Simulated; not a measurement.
# Ca10Hg6, a composed functional: a self-consistent calculation at fixed positions

Program: an electronic-structure code (development build), plane waves with its own PAW datasets. The cell is a slab in vacuum. It was generated, and needn't be a real material.

## Input

Lengths are in Å, energies in eV and positions fractional. Keys for the starting density, mixing and convergence are left out.

```yaml
crystal:
  lattice:
    - [8.234223, 0.0, 0.0]
    - [-0.041745, 8.125402, 0.0]
    - [0.0, 0.0, 22.56666025]
  atoms:
    - { symbol: Ca, position: [0.075627, 0.773063, 0.62333815] }
    - { symbol: Ca, position: [0.587357, 0.905095, 0.61224518] }
    - { symbol: Ca, position: [0.75335, 0.404868, 0.61847551] }
    - { symbol: Ca, position: [0.274245, 0.250757, 0.62022769] }
    - { symbol: Ca, position: [0.769503, 0.753065, 0.48231536] }
    - { symbol: Ca, position: [0.265206, 0.916131, 0.48042586] }
    - { symbol: Ca, position: [0.071873, 0.4092, 0.48148753] }
    - { symbol: Ca, position: [0.60443, 0.220251, 0.49235529] }
    - { symbol: Ca, position: [0.927375, 0.079643, 0.38984676] }
    - { symbol: Ca, position: [0.419472, 0.597874, 0.38492371] }
    - { symbol: Hg, position: [0.461623, 0.585331, 0.56222678] }
    - { symbol: Hg, position: [0.911229, 0.100902, 0.54284685] }
    - { symbol: Hg, position: [0.760666, 0.458658, 0.3871514] }
    - { symbol: Hg, position: [0.292491, 0.199758, 0.37666185] }
    - { symbol: Hg, position: [0.061802, 0.726428, 0.38440111] }
    - { symbol: Hg, position: [0.555812, 0.946136, 0.38976908] }
kpoints:
  mp_grid: { grid: [3, 3, 1], shift: [0.5, 0.0, 0.0] }
magnetization:
  spin_polarized: false
scf:
  occupations: { method: fermi_dirac }
  lower_state_search: "off"
hamiltonian:
  pseudopotentials: { kind: paw }
  xc: { exchange: { rpw86: 0.56, rpbe: 0.44 }, correlation: pbe }
efield:
  axis: 3
  dipole_correction: true
basis:
  ecutwfc: 420
```

## Result

- Free energy: -101487.6685 eV per cell, -6342.9793 eV per atom (its zero depends on the PAW datasets)
- Energy extrapolated to zero smearing: -101487.4482 eV per cell
- Valence electrons: 220
- k-points at the start of the run: 5
- Spin: not polarised

Electrons near each atom are the smooth valence density's integral over a sphere (radii in Å: Ca 1.40, Hg 1.40). The spheres may overlap, only waves up to 11 Å⁻¹ are summed, and the values aren't ionic charges.

| Atom | Electrons |
|---|---|
| Ca 1 | 8.27 |
| Ca 2 | 8.34 |
| Ca 3 | 8.33 |
| Ca 4 | 8.28 |
| Ca 5 | 8.39 |
| Ca 6 | 8.38 |
| Ca 7 | 8.35 |
| Ca 8 | 8.41 |
| Ca 9 | 8.39 |
| Ca 10 | 8.38 |
| Hg 11 | 18.57 |
| Hg 12 | 18.61 |
| Hg 13 | 18.56 |
| Hg 14 | 18.54 |
| Hg 15 | 18.57 |
| Hg 16 | 18.60 |

Long-wave Fourier components of the smooth valence density, as its integral over the cell times exp(-iG·r), in electrons:

| h k l | d, Å | Re | Im |
|---|---|---|---|
| 0 0 1 | 22.567 | -180 | -29.8 |
| 0 0 2 | 11.283 | 82.5 | 41.4 |
| 1 0 0 | 8.234 | -5.70 | 7.27 |
| 0 1 0 | 8.125 | 5.47 | 1.21 |
| 1 0 1 | 7.735 | 1.35 | -9.56 |
| 1 0 -1 | 7.735 | 6.93 | -7.29 |
| 0 1 1 | 7.645 | -3.94 | -4.20 |
| 0 1 -1 | 7.645 | -6.55 | 2.83 |
| 0 0 3 | 7.522 | 18.9 | -27.4 |
| 1 0 2 | 6.651 | 3.75 | 13.4 |
| 1 0 -2 | 6.651 | -3.68 | 7.57 |
| 0 1 2 | 6.594 | 1.85 | 4.61 |
| 0 1 -2 | 6.594 | 7.71 | -6.54 |
| 1 -1 0 | 5.798 | 4.01 | -1.64 |

This state isn't known to be the ground state.
